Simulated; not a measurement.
# ZrNi5, PBE with spin-orbit coupling: a self-consistent calculation at fixed positions

Program: an electronic-structure code (development build), plane waves with its own PAW datasets. The cell matches entry 1539447 of the Crystallography Open Database, at 1.032 times its volume per atom.

## Input

Lengths are in Å, energies in eV and positions fractional. Keys for the starting density, mixing and convergence are left out.

```yaml
crystal:
  lattice:
    - [0.0, 3.38582632, 3.38582632]
    - [3.38582632, 0.0, 3.38582632]
    - [3.38582632, 3.38582632, 0.0]
  atoms:
    - { symbol: Zr, position: [0.0, 0.0, 0.0] }
    - { symbol: Ni, position: [0.25, 0.25, 0.25], spin: 2, spin_axis: [0.70711, 0.70711, 0.0] }
    - { symbol: Ni, position: [0.625, 0.625, 0.625], spin: 2, spin_axis: [0.70711, 0.70711, 0.0] }
    - { symbol: Ni, position: [0.125, 0.625, 0.625], spin: 2, spin_axis: [0.70711, 0.70711, 0.0] }
    - { symbol: Ni, position: [0.625, 0.625, 0.125], spin: 2, spin_axis: [0.70711, 0.70711, 0.0] }
    - { symbol: Ni, position: [0.625, 0.125, 0.625], spin: 2, spin_axis: [0.70711, 0.70711, 0.0] }
kpoints:
  mp_grid: { grid: [5, 5, 5], shift: [0.0, 0.0, 0.0] }
magnetization:
  noncollinear: true
  spin_orbit: true
scf:
  occupations: { method: fermi_dirac }
hamiltonian:
  pseudopotentials: { kind: paw_fr }
  xc: pbe
basis:
  ecutwfc: 420
```

## Result

- Free energy: -33386.8961 eV per cell, -5564.4827 eV per atom (its zero depends on the PAW datasets)
- Energy extrapolated to zero smearing: -33386.7624 eV per cell
- Valence electrons: 102
- k-points at the start of the run: 45
- Spin: spinor wavefunctions
- Total spin moment of the cell: about (0.4, 0.4, 0.0) μB

Electrons near each atom are the smooth valence density's integral over a sphere (radii in Å: Zr 1.40, Ni 1.38). The spheres may overlap, only waves up to 11 Å⁻¹ are summed, and the values aren't ionic charges. The spin moments are the program's own, under a smooth weight round each atom that overlaps its neighbours', so an atom can show some of a neighbour's spin and they needn't add up to the total.

| Atom | Electrons | Spin moment (x, y, z), μB |
|---|---|---|
| Zr 1 | 10.04 | -0.01, -0.01, 0.00 |
| Ni 2 | 17.52 | 0.16, 0.16, 0.00 |
| Ni 3 | 18.02 | 0.07, 0.07, 0.00 |
| Ni 4 | 18.02 | 0.07, 0.07, 0.00 |
| Ni 5 | 18.02 | 0.07, 0.07, 0.00 |
| Ni 6 | 18.02 | 0.07, 0.07, 0.00 |

Long-wave Fourier components of the smooth valence density, as its integral over the cell times exp(-iG·r), in electrons:

| h k l | d, Å | Re | Im |
|---|---|---|---|
| 0 1 0 | 3.910 | -13.7 | 6.26 |
| 1 0 0 | 3.910 | -13.7 | 6.26 |
| 0 0 1 | 3.910 | -13.7 | 6.26 |
| 1 1 1 | 3.910 | -13.7 | -6.26 |
| 1 1 0 | 3.386 | -7.68 | 0.00 |
| 0 1 1 | 3.386 | -7.68 | 0.00 |
| 1 0 1 | 3.386 | -7.68 | 0.00 |
| 0 1 -1 | 2.394 | 16.2 | 0.00 |
| 1 0 -1 | 2.394 | 16.2 | 0.00 |
| 1 2 1 | 2.394 | 16.2 | 0.00 |
| 1 -1 0 | 2.394 | 16.2 | 0.00 |
| 2 1 1 | 2.394 | 16.2 | 0.00 |
| 1 1 2 | 2.394 | 16.2 | 0.00 |
| 0 2 1 | 2.042 | 18.3 | 25.7 |

This state isn't known to be the ground state.
